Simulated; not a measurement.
# Se4Na4Zr4, PBE: a self-consistent calculation at fixed positions

Program: an electronic-structure code (development build), plane waves with its own PAW datasets. The cell is a known structure type with other elements put in, then strained and with its atoms displaced. It was generated, and needn't be a real material.

## Input

Lengths are in Å, energies in eV and positions fractional. Keys for the starting density, mixing and convergence are left out.

```yaml
crystal:
  lattice:
    - [7.56162, -0.19719, 0.003624]
    - [-0.117805, 4.501826, -0.005287]
    - [0.003888, -0.009495, 8.115926]
  atoms:
    - { symbol: Se, position: [0.214726, 0.235842, 0.423246] }
    - { symbol: Se, position: [0.303001, 0.740156, 0.8835] }
    - { symbol: Se, position: [0.705444, 0.309874, 0.135466] }
    - { symbol: Se, position: [0.765707, 0.803416, 0.602427] }
    - { symbol: Na, position: [0.368762, 0.224811, 0.081073] }
    - { symbol: Na, position: [0.185201, 0.711558, 0.602419] }
    - { symbol: Na, position: [0.885872, 0.214729, 0.425855] }
    - { symbol: Na, position: [0.635727, 0.734057, 0.944983] }
    - { symbol: Zr, position: [0.49269, 0.180393, 0.701358] }
    - { symbol: Zr, position: [0.016912, 0.714089, 0.161213] }
    - { symbol: Zr, position: [0.999059, 0.254795, 0.825442] }
    - { symbol: Zr, position: [0.480316, 0.802011, 0.308992] }
kpoints:
  mp_grid: { grid: [3, 4, 3], shift: [0.5, 0.0, 0.5] }
magnetization:
  spin_polarized: false
scf:
  occupations: { method: fermi_dirac }
  lower_state_search: "off"
hamiltonian:
  pseudopotentials: { kind: paw }
  xc: pbe
basis:
  ecutwfc: 420
```

## Result

- Free energy: -44557.6290 eV per cell, -3713.1357 eV per atom (its zero depends on the PAW datasets)
- Energy extrapolated to zero smearing: -44557.4343 eV per cell
- Valence electrons: 148
- k-points at the start of the run: 19
- Spin: not polarised

Electrons near each atom are the smooth valence density's integral over a sphere (radii in Å: Se 1.40, Na 1.40, Zr 1.40). The spheres may overlap, only waves up to 11 Å⁻¹ are summed, and the values aren't ionic charges.

| Atom | Electrons |
|---|---|
| Se 1 | 15.00 |
| Se 2 | 15.09 |
| Se 3 | 15.03 |
| Se 4 | 14.96 |
| Na 5 | 8.58 |
| Na 6 | 8.64 |
| Na 7 | 8.62 |
| Na 8 | 8.60 |
| Zr 9 | 9.86 |
| Zr 10 | 9.81 |
| Zr 11 | 9.79 |
| Zr 12 | 9.85 |

Long-wave Fourier components of the smooth valence density, as its integral over the cell times exp(-iG·r), in electrons:

| h k l | d, Å | Re | Im |
|---|---|---|---|
| 0 0 1 | 8.116 | 0.24 | 1.48 |
| 1 0 0 | 7.554 | -5.78 | -4.34 |
| 1 0 1 | 5.532 | -7.28 | 1.24 |
| 1 0 -1 | 5.527 | -16.4 | 2.28 |
| 0 1 0 | 4.497 | 4.37 | 0.39 |
| 0 0 2 | 4.058 | 6.75 | -4.40 |
| 1 -1 0 | 3.956 | -6.17 | 5.79 |
| 0 1 -1 | 3.938 | 6.69 | -0.09 |
| 0 1 1 | 3.930 | -28.1 | 8.83 |
| 1 1 0 | 3.779 | -4.20 | -5.06 |
| 2 0 0 | 3.777 | -20.0 | 1.16 |
| 1 0 2 | 3.576 | 29.2 | -0.56 |
| 1 0 -2 | 3.574 | -22.1 | -4.36 |
| 1 -1 1 | 3.560 | -25.9 | -11.0 |

This state isn't known to be the ground state.
